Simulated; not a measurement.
# EuF3Rb, r2SCAN: a self-consistent calculation at fixed positions

Program: an electronic-structure code (development build), plane waves with its own PAW datasets. The cell is a known structure type with other elements put in, at an estimated volume. It was generated, and needn't be a real material.

## Input

Lengths are in Å, energies in eV and positions fractional. Keys for the starting density, mixing and convergence are left out.

```yaml
crystal:
  lattice:
    - [4.99849203, 0.0, 0.0]
    - [0.0, 4.99849203, 0.0]
    - [0.0, 0.0, 4.99849203]
  atoms:
    - { symbol: Eu, position: [0.0, 0.0, 0.0], spin: 7.0 }
    - { symbol: F, position: [0.5, 0.0, 0.0] }
    - { symbol: F, position: [0.0, 0.5, 0.0] }
    - { symbol: F, position: [0.0, 0.0, 0.5] }
    - { symbol: Rb, position: [0.5, 0.5, 0.5] }
kpoints:
  mp_grid: { grid: [4, 4, 4], shift: [0.5, 0.5, 0.5] }
magnetization:
  spin_polarized: true
scf:
  occupations: { method: fermi_dirac, width: 0.0537 }
hamiltonian:
  pseudopotentials: { kind: paw }
  xc: r2scan
basis:
  ecutwfc: 500
```

## Result

- Free energy: -14496.0761 eV per cell, -2899.2152 eV per atom (its zero depends on the PAW datasets)
- Energy extrapolated to zero smearing: -14496.0651 eV per cell
- Valence electrons: 47
- k-points at the start of the run: 4
- Spin: collinear
- Total spin moment of the cell: about 7.0 μB

Electrons near each atom are the smooth valence density's integral over a sphere (radii in Å: Eu 1.40, F 0.96, Rb 1.40). The spheres may overlap, only waves up to 11 Å⁻¹ are summed, and the values aren't ionic charges. The spin moments are the program's own, from other spheres that don't overlap.

| Atom | Electrons | Spin moment, μB |
|---|---|---|
| Eu 1 | 14.78 | 6.75 |
| F 2 | 6.70 | -0.01 |
| F 3 | 6.70 | -0.01 |
| F 4 | 6.70 | -0.01 |
| Rb 5 | 7.42 | 0.01 |

Long-wave Fourier components of the smooth valence density, as its integral over the cell times exp(-iG·r), in electrons:

| h k l | d, Å | Re | Im |
|---|---|---|---|
| 0 0 1 | 4.998 | 13.5 | 0.00 |
| 0 1 0 | 4.998 | 13.5 | 0.00 |
| 1 0 0 | 4.998 | 13.5 | 0.00 |
| 0 1 1 | 3.534 | 10.1 | 0.00 |
| 0 1 -1 | 3.534 | 10.1 | 0.00 |
| 1 0 1 | 3.534 | 10.1 | 0.00 |
| 1 0 -1 | 3.534 | 10.1 | 0.00 |
| 1 1 0 | 3.534 | 10.1 | 0.00 |
| 1 -1 0 | 3.534 | 10.1 | 0.00 |
| 1 1 1 | 2.886 | -10.8 | 0.00 |
| 1 1 -1 | 2.886 | -10.8 | 0.00 |
| 1 -1 1 | 2.886 | -10.8 | 0.00 |
| 1 -1 -1 | 2.886 | -10.8 | 0.00 |
| 0 0 2 | 2.499 | 26.3 | 0.00 |

This state isn't known to be the ground state.
